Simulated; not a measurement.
# F6CdSn, a composed functional: a self-consistent calculation at fixed positions

Program: an electronic-structure code (development build), plane waves with its own PAW datasets. The cell matches entry 1537438 of the Crystallography Open Database, at 0.990 times its volume per atom.

## Input

Lengths are in Å, energies in eV and positions fractional. Keys for the starting density, mixing and convergence are left out.

```yaml
crystal:
  lattice:
    - [5.351769, 0.0, 0.0]
    - [-2.675884, 4.634771, 0.0]
    - [0.0, -3.089844, 4.806955]
  atoms:
    - { symbol: F, position: [0.421, 0.23, 0.249] }
    - { symbol: F, position: [0.019, 0.44, 0.249] }
    - { symbol: F, position: [0.809, 0.828, 0.249] }
    - { symbol: F, position: [0.579, 0.77, 0.751] }
    - { symbol: F, position: [0.981, 0.56, 0.751] }
    - { symbol: F, position: [0.191, 0.172, 0.751] }
    - { symbol: Cd, position: [0.5, 0.0, 0.5] }
    - { symbol: Sn, position: [0.0, 0.0, 0.0] }
kpoints:
  mp_grid: { grid: [2, 3, 2], shift: [0, 0, 0] }
magnetization:
  spin_polarized: false
scf:
  occupations: { method: gaussian, width: 0.0182 }
hamiltonian:
  pseudopotentials: { kind: paw }
  xc:
    exchange: pbe
    correlation: pbe
    exx: { coeff: 0.447, omega: 0.214 }
basis:
  ecutwfc: 420
```

## Result

The hybrid ran on the mesh above. Its free energy and density were then corrected to a 4×5×4 mesh, by adding the change that a PBE run showed between the two meshes.

- Free energy: -19142.3246 eV per cell, -2392.7906 eV per atom (its zero depends on the PAW datasets)
- Valence electrons: 76
- k-points at the start of the run: 8
- Spin: not polarised

Electrons near each atom are the smooth valence density's integral over a sphere (radii in Å: F 0.96, Cd 1.40, Sn 1.40). The spheres may overlap, only waves up to 11 Å⁻¹ are summed, and the values aren't ionic charges.

| Atom | Electrons |
|---|---|
| F 1 | 6.74 |
| F 2 | 6.74 |
| F 3 | 6.74 |
| F 4 | 6.74 |
| F 5 | 6.74 |
| F 6 | 6.74 |
| Cd 7 | 18.19 |
| Sn 8 | 12.33 |

Long-wave Fourier components of the smooth valence density, as its integral over the cell times exp(-iG·r), in electrons:

| h k l | d, Å | Re | Im |
|---|---|---|---|
| 0 0 1 | 4.807 | -5.76 | 0.00 |
| 0 1 -1 | 4.412 | 0.14 | 0.00 |
| 1 0 0 | 4.412 | 0.14 | 0.00 |
| 1 -1 0 | 4.412 | 0.14 | 0.00 |
| 0 1 0 | 3.899 | 20.6 | 0.00 |
| 1 0 -1 | 3.899 | 20.6 | 0.00 |
| 1 -1 1 | 3.899 | 20.6 | 0.00 |
| 0 1 -2 | 2.846 | 24.3 | 0.00 |
| 1 0 1 | 2.846 | 24.3 | 0.00 |
| 1 -1 -1 | 2.846 | 24.3 | 0.00 |
| 1 1 -1 | 2.676 | 5.98 | 0.00 |
| 1 -2 1 | 2.676 | 5.98 | 0.00 |
| 2 -1 0 | 2.676 | 5.98 | 0.00 |
| 1 0 -2 | 2.449 | -9.61 | 0.00 |

This state isn't known to be the ground state.
